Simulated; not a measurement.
# Ni4Si4, PBE: a self-consistent calculation at fixed positions

Program: an electronic-structure code (development build), plane waves with its own PAW datasets. The cell is strained, with displaced atoms. It was generated, and needn't be a real material.

## Input

Lengths are in Å, energies in eV and positions fractional. Keys for the starting density, mixing and convergence are left out.

```yaml
crystal:
  lattice:
    - [5.2635, 0.031865, 0.087551]
    - [0.020517, 3.320302, 0.054563]
    - [0.094896, 0.091854, 5.538455]
  atoms:
    - { symbol: Ni, position: [0.005219, 0.245042, 0.192134] }
    - { symbol: Ni, position: [0.496887, 0.766529, 0.689655] }
    - { symbol: Ni, position: [0.515972, 0.281763, 0.303721] }
    - { symbol: Ni, position: [0.004848, 0.742703, 0.802701] }
    - { symbol: Si, position: [0.326032, 0.731586, 0.069503] }
    - { symbol: Si, position: [0.148846, 0.267562, 0.586372] }
    - { symbol: Si, position: [0.816689, 0.778654, 0.423599] }
    - { symbol: Si, position: [0.69042, 0.264831, 0.923276] }
kpoints:
  mp_grid: { grid: [4, 5, 3], shift: [0.5, 0.5, 0.0] }
magnetization:
  spin_polarized: false
scf:
  occupations: { method: fermi_dirac }
  lower_state_search: "off"
hamiltonian:
  pseudopotentials: { kind: paw }
  xc: pbe
basis:
  ecutwfc: 420
```

## Result

- Free energy: -25905.5259 eV per cell, -3238.1907 eV per atom (its zero depends on the PAW datasets)
- Energy extrapolated to zero smearing: -25905.4821 eV per cell
- Valence electrons: 88
- k-points at the start of the run: 30
- Spin: not polarised

Electrons near each atom are the smooth valence density's integral over a sphere (radii in Å: Ni 1.38, Si 1.40). The spheres may overlap, only waves up to 11 Å⁻¹ are summed, and the values aren't ionic charges.

| Atom | Electrons |
|---|---|
| Ni 1 | 18.25 |
| Ni 2 | 18.20 |
| Ni 3 | 18.20 |
| Ni 4 | 18.44 |
| Si 5 | 3.81 |
| Si 6 | 3.90 |
| Si 7 | 3.88 |
| Si 8 | 3.78 |

Long-wave Fourier components of the smooth valence density, as its integral over the cell times exp(-iG·r), in electrons:

| h k l | d, Å | Re | Im |
|---|---|---|---|
| 0 0 1 | 5.534 | -0.21 | 0.20 |
| 1 0 0 | 5.261 | 0.51 | 0.69 |
| 1 0 1 | 3.878 | 19.6 | -0.32 |
| 1 0 -1 | 3.751 | 16.0 | -1.46 |
| 0 1 0 | 3.319 | -1.78 | 0.20 |
| 0 1 1 | 2.888 | -48.1 | 1.67 |
| 1 1 0 | 2.821 | 2.79 | -0.55 |
| 0 1 -1 | 2.806 | 47.6 | -3.66 |
| 1 -1 0 | 2.793 | -0.47 | 0.46 |
| 0 0 2 | 2.767 | -38.0 | -1.49 |
| 2 0 0 | 2.631 | 49.0 | -3.74 |
| 1 1 1 | 2.562 | 0.49 | -4.51 |
| 1 -1 -1 | 2.503 | -1.67 | 4.05 |
| 1 -1 1 | 2.483 | -1.21 | -4.50 |

This state isn't known to be the ground state.
